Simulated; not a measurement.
# PtO3Fe2, r2SCAN: a self-consistent calculation at fixed positions

Program: an electronic-structure code (development build), plane waves with its own PAW datasets. The cell is a known structure type with other elements put in, at an estimated volume. It was generated, and needn't be a real material.

## Input

Lengths are in Å, energies in eV and positions fractional. Keys for the starting density, mixing and convergence are left out.

```yaml
crystal:
  lattice:
    - [2.91305, 0.0, 0.0]
    - [-1.456525, 2.522776, 0.0]
    - [0.0, 0.0, 7.43607]
  atoms:
    - { symbol: Pt, position: [0.0, 0.0, 0.5] }
    - { symbol: O, position: [0.33333, 0.66667, 0.665] }
    - { symbol: O, position: [0.66667, 0.33333, 0.335] }
    - { symbol: O, position: [0.0, 0.0, 0.0] }
    - { symbol: Fe, position: [0.33333, 0.66667, 0.1647] }
    - { symbol: Fe, position: [0.66667, 0.33333, 0.8353] }
kpoints:
  mp_grid: { grid: [7, 7, 3], shift: [0.0, 0.0, 0.5] }
magnetization:
  spin_polarized: false
scf:
  occupations: { method: fermi_dirac, width: 0.0854 }
  lower_state_search: "off"
hamiltonian:
  pseudopotentials: { kind: paw }
  xc: r2scan
basis:
  ecutwfc: 500
```

## Result

- Free energy: -23205.3102 eV per cell, -3867.5517 eV per atom (its zero depends on the PAW datasets)
- Energy extrapolated to zero smearing: -23205.2394 eV per cell
- Valence electrons: 68
- k-points at the start of the run: 20
- Spin: not polarised

Electrons near each atom are the smooth valence density's integral over a sphere (radii in Å: Pt 1.40, O 0.95, Fe 1.40). The spheres may overlap, only waves up to 11 Å⁻¹ are summed, and the values aren't ionic charges.

| Atom | Electrons |
|---|---|
| Pt 1 | 17.54 |
| O 2 | 5.81 |
| O 3 | 5.81 |
| O 4 | 5.74 |
| Fe 5 | 15.92 |
| Fe 6 | 15.92 |

Long-wave Fourier components of the smooth valence density, as its integral over the cell times exp(-iG·r), in electrons:

| h k l | d, Å | Re | Im |
|---|---|---|---|
| 0 0 1 | 7.436 | -1.16 | 0.00 |
| 0 0 2 | 3.718 | 0.83 | 0.00 |
| 1 0 0 | 2.523 | -1.17 | 0.00 |
| 1 -1 0 | 2.523 | -1.17 | 0.00 |
| 0 1 0 | 2.523 | -1.17 | 0.00 |
| 0 0 3 | 2.479 | -17.7 | 0.00 |
| 0 1 1 | 2.389 | 1.26 | 0.00 |
| 0 1 -1 | 2.389 | -17.2 | 0.00 |
| 1 0 1 | 2.389 | -17.2 | 0.00 |
| 1 0 -1 | 2.389 | 1.26 | 0.00 |
| 1 -1 1 | 2.389 | 1.26 | 0.00 |
| 1 -1 -1 | 2.389 | -17.2 | 0.00 |
| 1 0 2 | 2.088 | -2.32 | 0.00 |
| 1 0 -2 | 2.088 | 34.1 | 0.00 |

This state isn't known to be the ground state.
